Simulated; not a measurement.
# TlHg, PBE: a self-consistent calculation at fixed positions

Program: an electronic-structure code (development build), plane waves with its own PAW datasets. The cell matches entry 1523183 of the Crystallography Open Database, at 1.001 times its volume per atom.

## Input

Lengths are in Å, energies in eV and positions fractional. Keys for the starting density, mixing and convergence are left out.

```yaml
crystal:
  lattice:
    - [3.716103, 0.0, 0.0]
    - [0.0, 3.716103, 0.0]
    - [0.0, 0.0, 3.716103]
  atoms:
    - { symbol: Tl, position: [0.5, 0.5, 0.5] }
    - { symbol: Hg, position: [0.0, 0.0, 0.0] }
kpoints:
  mp_grid: { grid: [5, 5, 5], shift: [0.5, 0.5, 0.5] }
magnetization:
  spin_polarized: false
scf:
  occupations: { method: fermi_dirac }
  lower_state_search: "off"
hamiltonian:
  pseudopotentials: { kind: paw }
  xc: pbe
basis:
  ecutwfc: 420
```

## Result

- Free energy: -25257.5361 eV per cell, -12628.7680 eV per atom (its zero depends on the PAW datasets)
- Energy extrapolated to zero smearing: -25257.5160 eV per cell
- Valence electrons: 33
- k-points at the start of the run: 10
- Spin: not polarised

Electrons near each atom are the smooth valence density's integral over a sphere (radii in Å: Tl 1.40, Hg 1.40). The spheres may overlap, only waves up to 11 Å⁻¹ are summed, and the values aren't ionic charges.

| Atom | Electrons |
|---|---|
| Tl 1 | 11.26 |
| Hg 2 | 18.56 |

Long-wave Fourier components of the smooth valence density, as its integral over the cell times exp(-iG·r), in electrons:

| h k l | d, Å | Re | Im |
|---|---|---|---|
| 0 0 1 | 3.716 | 6.14 | 0.00 |
| 0 1 0 | 3.716 | 6.14 | 0.00 |
| 1 0 0 | 3.716 | 6.14 | 0.00 |
| 0 1 1 | 2.628 | 16.9 | 0.00 |
| 0 1 -1 | 2.628 | 16.9 | 0.00 |
| 1 0 1 | 2.628 | 16.9 | 0.00 |
| 1 0 -1 | 2.628 | 16.9 | 0.00 |
| 1 1 0 | 2.628 | 16.9 | 0.00 |
| 1 -1 0 | 2.628 | 16.9 | 0.00 |
| 1 1 1 | 2.146 | 4.28 | 0.00 |
| 1 1 -1 | 2.146 | 4.28 | 0.00 |
| 1 -1 1 | 2.146 | 4.28 | 0.00 |
| 1 -1 -1 | 2.146 | 4.28 | 0.00 |
| 0 0 2 | 1.858 | 10.1 | 0.00 |

This state isn't known to be the ground state.
